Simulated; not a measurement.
# Mn10Ni10, PBE: a self-consistent calculation at fixed positions

Program: an electronic-structure code (development build), plane waves with its own PAW datasets. The cell is a slab in vacuum. It was generated, and needn't be a real material.

## Input

Lengths are in Å, energies in eV and positions fractional. Keys for the starting density, mixing and convergence are left out.

```yaml
crystal:
  lattice:
    - [3.482481, 0.0, 0.0]
    - [-0.019246, -3.632051, 0.0]
    - [0.0, 0.0, 29.672981]
  atoms:
    - { symbol: Mn, position: [0.522631, 0.502826, 0.029435] }
    - { symbol: Mn, position: [0.529358, 0.471958, 0.152689] }
    - { symbol: Mn, position: [0.522537, 0.532598, 0.273634] }
    - { symbol: Mn, position: [0.52831, 0.559232, 0.40003] }
    - { symbol: Mn, position: [0.522538, 0.523168, 0.529384] }
    - { symbol: Mn, position: [0.557995, 0.057894, 0.097378] }
    - { symbol: Mn, position: [0.488736, 0.008678, 0.222119] }
    - { symbol: Mn, position: [0.519735, 0.997039, 0.341765] }
    - { symbol: Mn, position: [0.56347, 0.977061, 0.470401] }
    - { symbol: Mn, position: [0.53163, 0.029834, 0.586603] }
    - { symbol: Ni, position: [0.965416, 0.98929, 0.032687] }
    - { symbol: Ni, position: [0.022842, 0.015776, 0.156769] }
    - { symbol: Ni, position: [0.007492, 0.033122, 0.282174] }
    - { symbol: Ni, position: [0.072798, 0.020939, 0.403045] }
    - { symbol: Ni, position: [0.037049, 0.017408, 0.526744] }
    - { symbol: Ni, position: [0.04405, 0.503553, 0.097174] }
    - { symbol: Ni, position: [0.012673, 0.4745, 0.213697] }
    - { symbol: Ni, position: [0.949427, 0.516209, 0.337455] }
    - { symbol: Ni, position: [0.070093, 0.483246, 0.464237] }
    - { symbol: Ni, position: [0.035229, 0.510248, 0.588788] }
kpoints:
  mp_grid: { grid: [5, 5, 1], shift: [0.5, 0.5, 0.0] }
magnetization:
  spin_polarized: false
scf:
  occupations: { method: fermi_dirac }
  lower_state_search: "off"
hamiltonian:
  pseudopotentials: { kind: paw }
  xc: pbe
basis:
  ecutwfc: 420
```

## Result

- Free energy: -97376.7900 eV per cell, -4868.8395 eV per atom (its zero depends on the PAW datasets)
- Energy extrapolated to zero smearing: -97376.0863 eV per cell
- Valence electrons: 330
- k-points at the start of the run: 13
- Spin: not polarised

Electrons near each atom are the smooth valence density's integral over a sphere (radii in Å: Mn 1.40, Ni 1.38). The spheres may overlap, only waves up to 11 Å⁻¹ are summed, and the values aren't ionic charges.

| Atom | Electrons |
|---|---|
| Mn 1 | 14.31 |
| Mn 2 | 15.01 |
| Mn 3 | 14.93 |
| Mn 4 | 14.80 |
| Mn 5 | 14.92 |
| Mn 6 | 14.93 |
| Mn 7 | 14.93 |
| Mn 8 | 14.88 |
| Mn 9 | 14.80 |
| Mn 10 | 14.54 |
| Ni 11 | 17.62 |
| Ni 12 | 18.06 |
| Ni 13 | 18.01 |
| Ni 14 | 17.90 |
| Ni 15 | 18.06 |
| Ni 16 | 18.01 |
| Ni 17 | 18.00 |
| Ni 18 | 18.03 |
| Ni 19 | 17.90 |
| Ni 20 | 17.66 |

Long-wave Fourier components of the smooth valence density, as the integral over the cell of the density times exp(-iG·r), in electrons:

| h k l | d, Å | Re | Im |
|---|---|---|---|
| 0 0 1 | 29.673 | -58.3 | -148 |
| 0 0 2 | 14.836 | 40.5 | -41.9 |
| 0 0 3 | 9.891 | -25.2 | -7.12 |
| 0 0 4 | 7.418 | 2.48 | -45.4 |
| 0 0 5 | 5.935 | 7.13 | 3.19 |
| 0 0 6 | 4.946 | -12.7 | -16.8 |
| 0 0 7 | 4.239 | 15.5 | -16.9 |
| 0 0 8 | 3.709 | 2.48 | -1.19 |
| 0 1 0 | 3.632 | 0.00 | -6.80 |
| 0 1 1 | 3.605 | -5.33 | -7.50 |
| 0 1 -1 | 3.605 | 4.73 | -4.86 |
| 0 1 2 | 3.528 | -9.10 | 9.03 |
| 0 1 -2 | 3.528 | 14.1 | -1.50 |
| 1 0 0 | 3.482 | 29.3 | 0.81 |

This state isn't known to be the ground state. Spin polarisation was switched off, and a magnetic state may lie much lower.
